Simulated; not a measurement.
# Os4Dy2, r2SCAN: a self-consistent calculation at fixed positions

Program: an electronic-structure code (development build), plane waves with its own PAW datasets. The cell is a known structure type with other elements put in, at an estimated volume. It was generated, and needn't be a real material.

## Input

Lengths are in Å, energies in eV and positions fractional. Keys for the starting density, mixing and convergence are left out.

```yaml
crystal:
  lattice:
    - [0.0, 3.81953015, 3.81953015]
    - [3.81953015, 0.0, 3.81953015]
    - [3.81953015, 3.81953015, 0.0]
  atoms:
    - { symbol: Os, position: [0.625, 0.625, 0.625], spin: 2.0 }
    - { symbol: Os, position: [0.125, 0.625, 0.625], spin: 2.0 }
    - { symbol: Os, position: [0.625, 0.625, 0.125], spin: 2.0 }
    - { symbol: Os, position: [0.625, 0.125, 0.625], spin: 2.0 }
    - { symbol: Dy, position: [0.0, 0.0, 0.0], spin: 5.0 }
    - { symbol: Dy, position: [0.25, 0.25, 0.25], spin: 5.0 }
kpoints:
  mp_grid: { grid: [4, 4, 4], shift: [0.0, 0.0, 0.0] }
magnetization:
  spin_polarized: true
scf:
  occupations: { method: fermi_dirac }
hamiltonian:
  pseudopotentials: { kind: paw }
  xc: r2scan
basis:
  ecutwfc: 500
```

## Result

- Free energy: -66828.4033 eV per cell, -11138.0672 eV per atom (its zero depends on the PAW datasets)
- Energy extrapolated to zero smearing: -66828.2989 eV per cell
- Valence electrons: 104
- k-points at the start of the run: 36 (the crystal's symmetry wasn't imposed)
- Spin: collinear
- Total spin moment of the cell: about 9.0 μB

Electrons near each atom are the smooth valence density's integral over a sphere (radii in Å: Os 1.40, Dy 1.40). The spheres may overlap, only waves up to 11 Å⁻¹ are summed, and the values aren't ionic charges. The spin moments are the program's own, from other spheres that don't overlap.

| Atom | Electrons | Spin moment, μB |
|---|---|---|
| Os 1 | 14.93 | -0.26 |
| Os 2 | 14.93 | -0.29 |
| Os 3 | 14.93 | -0.29 |
| Os 4 | 14.94 | -0.29 |
| Dy 5 | 17.82 | 5.00 |
| Dy 6 | 17.82 | 5.00 |

Long-wave Fourier components of the smooth valence density, as the integral over the cell of the density times exp(-iG·r), in electrons:

| h k l | d, Å | Re | Im |
|---|---|---|---|
| 0 1 0 | 4.410 | -1.57 | 1.57 |
| 1 0 0 | 4.410 | -1.57 | 1.57 |
| 1 1 1 | 4.410 | -1.57 | -1.57 |
| 0 0 1 | 4.410 | -1.57 | 1.57 |
| 0 1 -1 | 2.701 | 22.9 | 0.00 |
| 1 0 -1 | 2.701 | 22.9 | 0.00 |
| 1 2 1 | 2.701 | 22.9 | 0.00 |
| 1 -1 0 | 2.701 | 22.9 | 0.00 |
| 2 1 1 | 2.701 | 22.9 | 0.00 |
| 1 1 2 | 2.701 | 22.9 | 0.00 |
| 0 2 1 | 2.303 | 19.1 | 19.1 |
| 1 1 -1 | 2.303 | 19.1 | -19.1 |
| 1 2 0 | 2.303 | 19.1 | 19.1 |
| 1 -1 1 | 2.303 | 19.2 | -19.2 |

This state isn't known to be the ground state. An open f shell has many self-consistent states, and a run often ends in a higher one.
